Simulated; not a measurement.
# Cs2NaVCl6, Hartree-Fock: a self-consistent calculation at fixed positions

Program: an electronic-structure code (development build), plane waves with its own PAW datasets. The cell matches entry 4514492 of the Crystallography Open Database, at 1.001 times its volume per atom.

## Input

Lengths are in Å, energies in eV and positions fractional. Keys for the starting density, mixing and convergence are left out.

```yaml
crystal:
  lattice:
    - [0.0, 5.176083, 5.176083]
    - [5.176083, 0.0, 5.176083]
    - [5.176083, 5.176083, 0.0]
  atoms:
    - { symbol: Cs, position: [0.25, 0.25, 0.25] }
    - { symbol: Cs, position: [0.75, 0.75, 0.75] }
    - { symbol: Na, position: [0.5, 0.5, 0.5] }
    - { symbol: V, position: [0.0, 0.0, 0.0] }
    - { symbol: Cl, position: [0.23135, 0.76865, 0.76865] }
    - { symbol: Cl, position: [0.76865, 0.23135, 0.76865] }
    - { symbol: Cl, position: [0.76865, 0.23135, 0.23135] }
    - { symbol: Cl, position: [0.23135, 0.76865, 0.23135] }
    - { symbol: Cl, position: [0.76865, 0.76865, 0.23135] }
    - { symbol: Cl, position: [0.23135, 0.23135, 0.76865] }
kpoints:
  mp_grid: { grid: [2, 2, 2], shift: [0, 0, 0] }
magnetization:
  spin_polarized: false
scf:
  occupations: { method: fermi_dirac }
hamiltonian:
  pseudopotentials: { kind: paw }
  xc: hf
basis:
  ecutwfc: 420
```

## Result

The hybrid ran on the mesh above. Its free energy and density were then corrected to a 3×3×3 mesh, by adding the change that a PBE run showed between the two meshes.

- Free energy: -21973.8889 eV per cell, -2197.3889 eV per atom (its zero depends on the PAW datasets)
- Valence electrons: 82
- k-points at the start of the run: 3
- Spin: not polarised

Electrons near each atom are the smooth valence density's integral over a sphere (radii in Å: Cs 1.40, Na 1.40, V 1.40, Cl 1.28). The spheres may overlap, only waves up to 11 Å⁻¹ are summed, and the values aren't ionic charges.

| Atom | Electrons |
|---|---|
| Cs 1 | 6.67 |
| Cs 2 | 6.67 |
| Na 3 | 8.22 |
| V 4 | 11.78 |
| Cl 5 | 6.32 |
| Cl 6 | 6.32 |
| Cl 7 | 6.32 |
| Cl 8 | 6.32 |
| Cl 9 | 6.32 |
| Cl 10 | 6.32 |

Long-wave Fourier components of the smooth valence density, as its integral over the cell times exp(-iG·r), in electrons:

| h k l | d, Å | Re | Im |
|---|---|---|---|
| 0 0 1 | 5.977 | 7.25 | 0.00 |
| 0 1 0 | 5.977 | 7.25 | 0.00 |
| 1 0 0 | 5.977 | 7.25 | 0.00 |
| 1 1 1 | 5.977 | 7.25 | 0.00 |
| 0 1 1 | 5.176 | 18.1 | 0.00 |
| 1 0 1 | 5.176 | 18.1 | 0.00 |
| 1 1 0 | 5.176 | 18.1 | 0.00 |
| 1 2 1 | 3.660 | 15.9 | 0.00 |
| 2 1 1 | 3.660 | 15.9 | 0.00 |
| 0 1 -1 | 3.660 | 15.9 | 0.00 |
| 1 0 -1 | 3.660 | 15.9 | 0.00 |
| 1 1 2 | 3.660 | 15.9 | 0.00 |
| 1 -1 0 | 3.660 | 15.9 | 0.00 |
| 0 1 2 | 3.121 | 0.62 | 0.00 |

This state isn't known to be the ground state.
